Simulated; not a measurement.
# Se3Nb2Na2, r2SCAN with spin-orbit coupling: a self-consistent calculation at fixed positions

Program: an electronic-structure code (development build), plane waves with its own PAW datasets. The cell is a crystal's, with a point defect. It was generated, and needn't be a real material.

## Input

Lengths are in Å, energies in eV and positions fractional. Keys for the starting density, mixing and convergence are left out.

```yaml
crystal:
  lattice:
    - [1.685186, 2.932194, -0.00732]
    - [-1.710756, 2.946957, 0.000521]
    - [-0.034659, -0.017353, 15.137029]
  atoms:
    - { symbol: Se, position: [0.686728, 0.65093, 0.638729] }
    - { symbol: Se, position: [0.342074, 0.294765, 0.362067] }
    - { symbol: Se, position: [0.672665, 0.656961, 0.859588] }
    - { symbol: Nb, position: [0.011671, 0.995093, 0.249749], spin: 1, spin_axis: [0.49829, 0.86701, -0.00216] }
    - { symbol: Nb, position: [0.979258, 0.989366, 0.747144], spin: 1, spin_axis: [0.49829, 0.86701, -0.00216] }
    - { symbol: Na, position: [0.010913, 0.999363, 0.999639] }
    - { symbol: Na, position: [0.98287, 0.998366, 0.499385] }
kpoints:
  mp_grid: { grid: [6, 6, 2], shift: [0.0, 0.5, 0.0] }
magnetization:
  noncollinear: true
  spin_orbit: true
scf:
  occupations: { method: fermi_dirac }
hamiltonian:
  pseudopotentials: { kind: paw_fr }
  xc: r2scan
total_charge: 2
basis:
  ecutwfc: 500
```

## Result

- Free energy: -28542.3467 eV per cell, -4077.4781 eV per atom (its zero depends on the PAW datasets)
- Energy extrapolated to zero smearing: -28542.2949 eV per cell
- Valence electrons: 90
- k-points at the start of the run: 72
- Spin: spinor wavefunctions
- Total spin moment of the cell: about (0.1, 0.2, 0.0) μB

Electrons near each atom are the smooth valence density's integral over a sphere (radii in Å: Se 1.40, Nb 1.40, Na 1.40). The spheres may overlap, only waves up to 11 Å⁻¹ are summed, and the values aren't ionic charges. The spin moments are the program's own, under a smooth weight round each atom that overlaps its neighbours', so an atom can show some of a neighbour's spin and they needn't add up to the total.

| Atom | Electrons | Spin moment (x, y, z), μB |
|---|---|---|
| Se 1 | 15.20 | -0.01, -0.03, 0.00 |
| Se 2 | 15.09 | 0.00, -0.01, 0.00 |
| Se 3 | 15.14 | -0.01, -0.01, 0.00 |
| Nb 4 | 10.94 | 0.24, 0.41, 0.00 |
| Nb 5 | 11.30 | -0.22, -0.38, 0.00 |
| Na 6 | 8.15 | 0.00, 0.00, 0.00 |
| Na 7 | 8.27 | 0.00, 0.00, 0.00 |

Long-wave Fourier components of the smooth valence density, as its integral over the cell times exp(-iG·r), in electrons:

| h k l | d, Å | Re | Im |
|---|---|---|---|
| 0 0 1 | 15.137 | -10.5 | 12.2 |
| 0 0 2 | 7.568 | -14.1 | 14.4 |
| 0 0 3 | 5.046 | 12.1 | 6.47 |
| 0 0 4 | 3.784 | -3.89 | -3.64 |
| 0 0 5 | 3.027 | 3.87 | -10.7 |
| 0 1 0 | 2.952 | 11.1 | 8.20 |
| 1 1 0 | 2.939 | 8.22 | -9.17 |
| 1 0 0 | 2.929 | 11.0 | 11.1 |
| 0 1 1 | 2.899 | -19.5 | -0.27 |
| 0 1 -1 | 2.896 | 23.5 | 13.6 |
| 1 1 -1 | 2.887 | -14.0 | -3.63 |
| 1 1 1 | 2.884 | 23.4 | -9.47 |
| 1 0 -1 | 2.879 | 25.9 | 6.73 |
| 1 0 1 | 2.873 | -19.7 | 1.80 |

This state isn't known to be the ground state.
